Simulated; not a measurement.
# Gd4N4, PBE +U: a self-consistent calculation at fixed positions

Program: an electronic-structure code (development build), plane waves with its own PAW datasets. The cell is strained, with displaced atoms. It was generated, and needn't be a real material.

## Input

Lengths are in Å, energies in eV and positions fractional. Keys for the starting density, mixing and convergence are left out.

```yaml
crystal:
  lattice:
    - [-2.795139, 4.968719, 2.441835]
    - [2.537484, -2.652005, 4.961306]
    - [2.563789, 2.430609, -0.12385]
  atoms:
    - { symbol: Gd, position: [0.000974, 0.999115, 0.99349] }
    - { symbol: Gd, position: [0.996883, 0.494725, 0.476494] }
    - { symbol: Gd, position: [0.500735, 0.755025, 0.740235] }
    - { symbol: Gd, position: [0.492591, 0.249321, 0.258708] }
    - { symbol: "N", position: [0.247482, 0.379592, 0.87911] }
    - { symbol: "N", position: [0.247272, 0.883464, 0.377421] }
    - { symbol: "N", position: [0.771951, 0.128965, 0.622298] }
    - { symbol: "N", position: [0.760213, 0.62893, 0.126511] }
kpoints:
  mp_grid: { grid: [3, 3, 5], shift: [0.0, 0.0, 0.5] }
magnetization:
  spin_polarized: true
scf:
  occupations: { method: fermi_dirac }
hamiltonian:
  pseudopotentials: { kind: paw }
  xc: pbe
  hubbard:
    projectors: all-electron-ortho-atomic
    sites: [{ species: Gd, l: f, u_eff: 4.7 }]
basis:
  ecutwfc: 420
```

## Result

- Free energy: -38875.9932 eV per cell, -4859.4992 eV per atom (its zero depends on the PAW datasets)
- Energy extrapolated to zero smearing: -38875.9883 eV per cell
- Valence electrons: 92
- k-points at the start of the run: 23
- Spin: collinear
- Total spin moment of the cell: about 28.0 μB

Electrons near each atom are the smooth valence density's integral over a sphere (radii in Å: Gd 1.40, N 1.02). The spheres may overlap, only waves up to 11 Å⁻¹ are summed, and the values aren't ionic charges. The spin moments are the program's own, from other spheres that don't overlap.

| Atom | Electrons | Spin moment, μB |
|---|---|---|
| Gd 1 | 15.81 | 6.89 |
| Gd 2 | 15.80 | 6.89 |
| Gd 3 | 15.73 | 6.93 |
| Gd 4 | 15.74 | 6.92 |
| N 5 | 4.77 | -0.14 |
| N 6 | 4.77 | -0.14 |
| N 7 | 4.77 | -0.14 |
| N 8 | 4.76 | -0.14 |

Long-wave Fourier components of the smooth valence density, as its integral over the cell times exp(-iG·r), in electrons:

| h k l | d, Å | Re | Im |
|---|---|---|---|
| 0 1 0 | 6.029 | 0.64 | -0.51 |
| 1 0 0 | 5.925 | 1.16 | -0.48 |
| 1 -1 0 | 4.762 | 0.56 | 0.17 |
| 1 1 0 | 3.837 | -0.94 | -0.99 |
| 0 0 1 | 3.455 | -1.28 | -1.35 |
| 1 0 1 | 3.301 | 0.73 | -1.36 |
| 1 -1 1 | 3.024 | -0.81 | 0.93 |
| 0 1 1 | 3.024 | -0.43 | 2.61 |
| 0 2 0 | 3.014 | 0.27 | 1.37 |
| 0 1 -1 | 2.972 | 27.2 | -1.56 |
| 2 0 0 | 2.962 | 27.4 | 2.32 |
| 1 -2 0 | 2.952 | 27.2 | 0.00 |
| 2 -1 0 | 2.915 | -1.03 | 0.07 |
| 1 1 1 | 2.782 | 25.8 | 3.65 |

This state isn't known to be the ground state.
